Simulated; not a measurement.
# AlCu2As, PBE: a self-consistent calculation at fixed positions

Program: an electronic-structure code (development build), plane waves with its own PAW datasets. The cell is a known structure type with other elements put in, then strained and with its atoms displaced. It was generated, and needn't be a real material.

## Input

Lengths are in Å, energies in eV and positions fractional. Keys for the starting density, mixing and convergence are left out.

```yaml
crystal:
  lattice:
    - [0.048099, 3.062179, 2.967064]
    - [3.113713, 0.015216, 2.999947]
    - [3.198943, 3.180291, -0.070014]
  atoms:
    - { symbol: Al, position: [0.54086, 0.557037, 0.409527] }
    - { symbol: Cu, position: [0.280741, 0.319998, 0.132103] }
    - { symbol: Cu, position: [0.779953, 0.626332, 0.838692] }
    - { symbol: As, position: [0.967982, 0.021906, 0.029019] }
kpoints:
  mp_grid: { grid: [5, 5, 5], shift: [0.0, 0.0, 0.0] }
magnetization:
  spin_polarized: false
scf:
  occupations: { method: fermi_dirac }
  lower_state_search: "off"
hamiltonian:
  pseudopotentials: { kind: paw }
  xc: pbe
basis:
  ecutwfc: 420
```

## Result

- Free energy: -18642.5213 eV per cell, -4660.6303 eV per atom (its zero depends on the PAW datasets)
- Energy extrapolated to zero smearing: -18642.5061 eV per cell
- Valence electrons: 56
- k-points at the start of the run: 63
- Spin: not polarised

Electrons near each atom are the smooth valence density's integral over a sphere (radii in Å: Al 1.40, Cu 1.40, As 1.40). The spheres may overlap, only waves up to 11 Å⁻¹ are summed, and the values aren't ionic charges.

| Atom | Electrons |
|---|---|
| Al 1 | 2.29 |
| Cu 2 | 18.81 |
| Cu 3 | 19.02 |
| As 4 | 14.34 |

Long-wave Fourier components of the smooth valence density, as its integral over the cell times exp(-iG·r), in electrons:

| h k l | d, Å | Re | Im |
|---|---|---|---|
| 0 0 1 | 3.669 | 29.3 | -0.84 |
| 1 1 1 | 3.558 | 8.93 | -1.34 |
| 0 1 0 | 3.540 | -7.43 | -4.19 |
| 1 0 0 | 3.488 | 9.86 | 2.41 |
| 0 1 1 | 3.130 | -18.3 | -10.8 |
| 1 0 1 | 3.110 | -12.7 | 2.75 |
| 1 1 0 | 3.017 | -13.4 | 0.82 |
| 1 1 2 | 2.255 | 26.4 | 0.67 |
| 0 1 -1 | 2.202 | 15.1 | 0.97 |
| 1 0 -1 | 2.184 | 25.6 | -2.38 |
| 1 -1 0 | 2.161 | 25.7 | -4.42 |
| 1 2 1 | 2.160 | 27.1 | 2.87 |
| 2 1 1 | 2.131 | 31.1 | -2.23 |
| 0 1 2 | 1.914 | -6.94 | -7.95 |

This state isn't known to be the ground state.
